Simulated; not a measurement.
# B12O2Si, BLYP: a self-consistent calculation at fixed positions

Program: an electronic-structure code (development build), plane waves with its own PAW datasets. The cell is a crystal's, with a point defect. It was generated, and needn't be a real material.

## Input

Lengths are in Å, energies in eV and positions fractional. Keys for the starting density, mixing and convergence are left out.

```yaml
crystal:
  lattice:
    - [2.758803, 1.722923, 4.103278]
    - [-2.904854, 1.634115, 4.232273]
    - [-0.149936, -3.220052, 4.116073]
  atoms:
    - { symbol: B, position: [0.003865, 0.334896, 0.005816] }
    - { symbol: B, position: [0.990475, 0.008872, 0.336458] }
    - { symbol: B, position: [0.340874, 0.997291, 0.996912] }
    - { symbol: B, position: [0.992504, 0.665317, 0.995268] }
    - { symbol: B, position: [0.662438, 0.001191, 0.00037] }
    - { symbol: B, position: [0.001461, 0.001834, 0.665751] }
    - { symbol: O, position: [0.626657, 0.625445, 0.62517] }
    - { symbol: O, position: [0.377155, 0.379431, 0.368391] }
    - { symbol: B, position: [0.792271, 0.330072, 0.791917] }
    - { symbol: B, position: [0.786412, 0.787969, 0.33435] }
    - { symbol: B, position: [0.337186, 0.790395, 0.787864] }
    - { symbol: B, position: [0.201329, 0.673009, 0.208784] }
    - { symbol: B, position: [0.669937, 0.210579, 0.204581] }
    - { symbol: B, position: [0.214691, 0.210672, 0.667465] }
    - { symbol: Si, position: [0.435254, 0.432341, 0.650816] }
kpoints:
  mp_grid: { grid: [4, 4, 4], shift: [0.5, 0.0, 0.5] }
magnetization:
  spin_polarized: false
scf:
  occupations: { method: fermi_dirac, width: 0.0828 }
  lower_state_search: "off"
hamiltonian:
  pseudopotentials: { kind: paw }
  xc: blyp
basis:
  ecutwfc: 420
```

## Result

- Free energy: -3644.8275 eV per cell, -242.9885 eV per atom (its zero depends on the PAW datasets)
- Energy extrapolated to zero smearing: -3644.7991 eV per cell
- Valence electrons: 52
- k-points at the start of the run: 32
- Spin: not polarised

Electrons near each atom are the smooth valence density's integral over a sphere (radii in Å: B 1.15, O 0.95, Si 1.40). The spheres may overlap, only waves up to 11 Å⁻¹ are summed, and the values aren't ionic charges.

| Atom | Electrons |
|---|---|
| B 1 | 3.34 |
| B 2 | 3.32 |
| B 3 | 3.39 |
| B 4 | 3.28 |
| B 5 | 3.39 |
| B 6 | 3.34 |
| O 7 | 6.18 |
| O 8 | 6.09 |
| B 9 | 3.83 |
| B 10 | 3.65 |
| B 11 | 3.66 |
| B 12 | 3.65 |
| B 13 | 3.58 |
| B 14 | 3.76 |
| Si 15 | 5.38 |

Long-wave Fourier components of the smooth valence density, as its integral over the cell times exp(-iG·r), in electrons:

| h k l | d, Å | Re | Im |
|---|---|---|---|
| 0 1 0 | 4.584 | -2.76 | -0.98 |
| 1 0 0 | 4.567 | -2.84 | -0.61 |
| 0 0 1 | 4.521 | -1.78 | 1.83 |
| 1 1 1 | 4.146 | 8.47 | 0.21 |
| 0 1 1 | 3.939 | 3.44 | -0.95 |
| 1 1 0 | 3.890 | 3.11 | 1.39 |
| 1 0 1 | 3.724 | 3.31 | -0.99 |
| 1 0 -1 | 2.867 | 5.59 | 0.98 |
| 1 -1 0 | 2.828 | 6.50 | 0.14 |
| 0 1 -1 | 2.788 | 5.81 | 0.65 |
| 1 2 1 | 2.678 | -11.8 | 0.46 |
| 2 1 1 | 2.601 | -11.6 | 0.31 |
| 1 1 2 | 2.599 | -11.8 | -0.77 |
| 1 -1 -1 | 2.450 | -10.9 | -0.44 |

This state isn't known to be the ground state.
